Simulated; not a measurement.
# YO6Ba2Nb, r2SCAN: a self-consistent calculation at fixed positions

Program: an electronic-structure code (development build), plane waves with its own PAW datasets. The cell is disordered. It was generated, and needn't be a real material.

## Input

Lengths are in Å, energies in eV and positions fractional. Keys for the starting density, mixing and convergence are left out.

```yaml
crystal:
  lattice:
    - [4.482876, -1.063646, 1.089512]
    - [-0.09479, 6.789477, -0.17915]
    - [-0.703573, -1.058369, 5.010654]
  atoms:
    - { symbol: "Y", position: [0.257598, 0.567266, 0.621983] }
    - { symbol: O, position: [0.876973, 0.259031, 0.614821] }
    - { symbol: O, position: [0.117113, 0.333442, 0.987812] }
    - { symbol: O, position: [0.811695, 0.679357, 0.78979] }
    - { symbol: O, position: [0.135848, 0.885777, 0.868096] }
    - { symbol: O, position: [0.695309, 0.430017, 0.805054] }
    - { symbol: O, position: [0.512752, 0.205582, 0.631391] }
    - { symbol: Ba, position: [0.673177, 0.029037, 0.95565] }
    - { symbol: Ba, position: [0.09574, 0.946387, 0.391375] }
    - { symbol: Nb, position: [0.769077, 0.488862, 0.240234] }
kpoints:
  mp_grid: { grid: [4, 3, 4], shift: [0.0, 0.0, 0.5] }
magnetization:
  spin_polarized: false
scf:
  occupations: { method: fermi_dirac }
  lower_state_search: "off"
hamiltonian:
  pseudopotentials: { kind: paw }
  xc: r2scan
basis:
  ecutwfc: 500
```

## Result

- Free energy: -23751.2743 eV per cell, -2375.1274 eV per atom (its zero depends on the PAW datasets)
- Energy extrapolated to zero smearing: -23751.1533 eV per cell
- Valence electrons: 80
- k-points at the start of the run: 24
- Spin: not polarised

Electrons near each atom are the smooth valence density's integral over a sphere (radii in Å: Y 1.40, O 0.95, Ba 1.40, Nb 1.40). The spheres may overlap, only waves up to 11 Å⁻¹ are summed, and the values aren't ionic charges.

| Atom | Electrons |
|---|---|
| Y 1 | 8.85 |
| O 2 | 5.63 |
| O 3 | 5.51 |
| O 4 | 5.58 |
| O 5 | 5.67 |
| O 6 | 5.62 |
| O 7 | 5.56 |
| Ba 8 | 7.56 |
| Ba 9 | 7.53 |
| Nb 10 | 11.20 |

Long-wave Fourier components of the smooth valence density, as the integral over the cell of the density times exp(-iG·r), in electrons:

| h k l | d, Å | Re | Im |
|---|---|---|---|
| 0 1 0 | 6.451 | -9.20 | -5.46 |
| 0 0 1 | 5.013 | 0.80 | 15.4 |
| 1 0 0 | 4.573 | 9.28 | 9.86 |
| 0 1 -1 | 4.414 | 1.39 | 0.68 |
| 1 -1 0 | 4.191 | -5.83 | -12.6 |
| 0 1 1 | 3.619 | 3.12 | 1.05 |
| 1 -1 1 | 3.617 | -0.62 | -2.09 |
| 1 0 1 | 3.540 | 3.30 | 2.30 |
| 1 1 0 | 3.395 | 5.83 | -4.02 |
| 1 0 -1 | 3.237 | 0.75 | 5.81 |
| 0 2 0 | 3.226 | 7.33 | 4.38 |
| 0 2 -1 | 3.003 | 0.00 | 19.1 |
| 1 -2 0 | 2.960 | -4.64 | -6.52 |
| 1 -1 -1 | 2.923 | 3.80 | 2.77 |

This state isn't known to be the ground state.
